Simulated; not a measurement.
# I2O6Li2, r2SCAN with spin-orbit coupling: a self-consistent calculation at fixed positions

Program: an electronic-structure code (development build), plane waves with its own PAW datasets. The cell matches entry 1529711 of the Crystallography Open Database, at 1.017 times its volume per atom.

## Input

Lengths are in Å, energies in eV and positions fractional. Keys for the starting density, mixing and convergence are left out.

```yaml
crystal:
  lattice:
    - [2.757474, 4.776082, 0.0]
    - [-2.757474, 4.776082, 0.0]
    - [0.0, 0.0, 5.206216]
  atoms:
    - { symbol: I, position: [0.3333, 0.3334, 0.25] }
    - { symbol: I, position: [0.6666, 0.6667, 0.75] }
    - { symbol: O, position: [0.33, 0.67, 0.0] }
    - { symbol: O, position: [0.33, 0.0, 0.5] }
    - { symbol: O, position: [0.0, 0.33, 0.0] }
    - { symbol: O, position: [0.67, 0.33, 0.5] }
    - { symbol: O, position: [0.67, 0.0, 0.0] }
    - { symbol: O, position: [0.0, 0.67, 0.5] }
    - { symbol: Li, position: [0.0, 0.0, 0.25] }
    - { symbol: Li, position: [0.0, 0.0, 0.75] }
kpoints:
  mp_grid: { grid: [4, 4, 4], shift: [0.0, 0.0, 0.0] }
magnetization:
  noncollinear: true
  spin_orbit: true
scf:
  occupations: { method: fermi_dirac }
hamiltonian:
  pseudopotentials: { kind: paw_fr }
  xc: r2scan
basis:
  ecutwfc: 500
```

## Result

- Free energy: -18842.8784 eV per cell, -1884.2878 eV per atom (its zero depends on the PAW datasets)
- Energy extrapolated to zero smearing: -18842.8710 eV per cell
- Valence electrons: 76
- k-points at the start of the run: 24
- Spin: spinor wavefunctions, with every site's spin moment under 0.01 μB

Electrons near each atom are the smooth valence density's integral over a sphere (radii in Å: I 1.40, O 0.95, Li 1.40). The spheres may overlap, only waves up to 11 Å⁻¹ are summed, and the values aren't ionic charges.

| Atom | Electrons |
|---|---|
| I 1 | 14.65 |
| I 2 | 14.65 |
| O 3 | 5.53 |
| O 4 | 5.53 |
| O 5 | 5.53 |
| O 6 | 5.53 |
| O 7 | 5.53 |
| O 8 | 5.53 |
| Li 9 | 2.86 |
| Li 10 | 2.86 |

Long-wave Fourier components of the smooth valence density, as the integral over the cell of the density times exp(-iG·r), in electrons:

| h k l | d, Å | Re | Im |
|---|---|---|---|
| 0 1 0 | 4.776 | -8.10 | 0.00 |
| 1 0 0 | 4.776 | -8.10 | 0.00 |
| 1 1 0 | 4.776 | -8.09 | 0.00 |
| 0 1 1 | 3.519 | -18.9 | 0.01 |
| 0 1 -1 | 3.519 | 18.9 | -0.01 |
| 1 0 1 | 3.519 | -18.9 | -0.01 |
| 1 0 -1 | 3.519 | 18.9 | 0.01 |
| 1 1 1 | 3.519 | 18.9 | 0.00 |
| 1 1 -1 | 3.519 | -18.9 | 0.00 |
| 1 -1 0 | 2.757 | 9.24 | 0.01 |
| 1 2 0 | 2.757 | 9.24 | -0.01 |
| 2 1 0 | 2.757 | 9.24 | 0.01 |
| 0 0 2 | 2.603 | 3.12 | 0.00 |
| 1 -1 1 | 2.437 | 0.00 | 19.6 |

This state isn't known to be the ground state.
